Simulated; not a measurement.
# Lu2As2O8, PBE: a self-consistent calculation at fixed positions

Program: an electronic-structure code (development build), plane waves with its own PAW datasets. The cell is a known structure type with other elements put in, at an estimated volume. It was generated, and needn't be a real material.

## Input

Lengths are in Å, energies in eV and positions fractional. Keys for the starting density, mixing and convergence are left out.

```yaml
crystal:
  lattice:
    - [-3.513168, 3.513168, 3.084812]
    - [3.513168, -3.513168, 3.084812]
    - [3.513168, 3.513168, -3.084812]
  atoms:
    - { symbol: Lu, position: [0.875, 0.125, 0.75] }
    - { symbol: Lu, position: [0.125, 0.875, 0.25] }
    - { symbol: As, position: [0.625, 0.375, 0.25] }
    - { symbol: As, position: [0.375, 0.625, 0.75] }
    - { symbol: O, position: [0.6462, 0.2185, 0.4277] }
    - { symbol: O, position: [0.2185, 0.2908, 0.5723] }
    - { symbol: O, position: [0.2908, 0.2185, 0.0723] }
    - { symbol: O, position: [0.2185, 0.6462, 0.9277] }
    - { symbol: O, position: [0.3538, 0.7815, 0.5723] }
    - { symbol: O, position: [0.7815, 0.3538, 0.0723] }
    - { symbol: O, position: [0.7092, 0.7815, 0.9277] }
    - { symbol: O, position: [0.7815, 0.7092, 0.4277] }
kpoints:
  mp_grid: { grid: [4, 4, 4], shift: [0.0, 0.0, 0.0] }
magnetization:
  spin_polarized: false
scf:
  occupations: { method: fermi_dirac }
  lower_state_search: "off"
hamiltonian:
  pseudopotentials: { kind: paw }
  xc: pbe
basis:
  ecutwfc: 420
```

## Result

- Free energy: -43721.4087 eV per cell, -3643.4507 eV per atom (its zero depends on the PAW datasets)
- Energy extrapolated to zero smearing: -43721.4087 eV per cell
- Valence electrons: 128
- k-points at the start of the run: 13
- Spin: not polarised

Electrons near each atom are the smooth valence density's integral over a sphere (radii in Å: Lu 1.40, As 1.40, O 0.95). The spheres may overlap, only waves up to 11 Å⁻¹ are summed, and the values aren't ionic charges.

| Atom | Electrons |
|---|---|
| Lu 1 | 22.77 |
| Lu 2 | 22.77 |
| As 3 | 18.77 |
| As 4 | 18.77 |
| O 5 | 5.96 |
| O 6 | 5.96 |
| O 7 | 5.96 |
| O 8 | 5.96 |
| O 9 | 5.96 |
| O 10 | 5.96 |
| O 11 | 5.96 |
| O 12 | 5.96 |

Long-wave Fourier components of the smooth valence density, as its integral over the cell times exp(-iG·r), in electrons:

| h k l | d, Å | Re | Im |
|---|---|---|---|
| 0 1 0 | 4.636 | 7.08 | 0.00 |
| 0 1 -1 | 4.636 | -7.08 | 0.00 |
| 1 0 0 | 4.636 | 7.08 | 0.00 |
| 1 0 -1 | 4.636 | 7.08 | 0.00 |
| 1 -1 1 | 3.513 | -66.0 | 0.00 |
| 1 -1 -1 | 3.513 | 66.0 | 0.00 |
| 2 -1 0 | 2.800 | -0.52 | 0.00 |
| 2 -1 -1 | 2.800 | 0.52 | 0.00 |
| 0 1 1 | 2.800 | 0.52 | 0.00 |
| 0 1 -2 | 2.800 | -0.52 | 0.00 |
| 1 0 1 | 2.800 | -0.52 | 0.00 |
| 1 0 -2 | 2.800 | -0.52 | 0.00 |
| 1 -2 0 | 2.800 | -0.52 | 0.00 |
| 1 -2 1 | 2.800 | -0.52 | 0.00 |

This state isn't known to be the ground state.
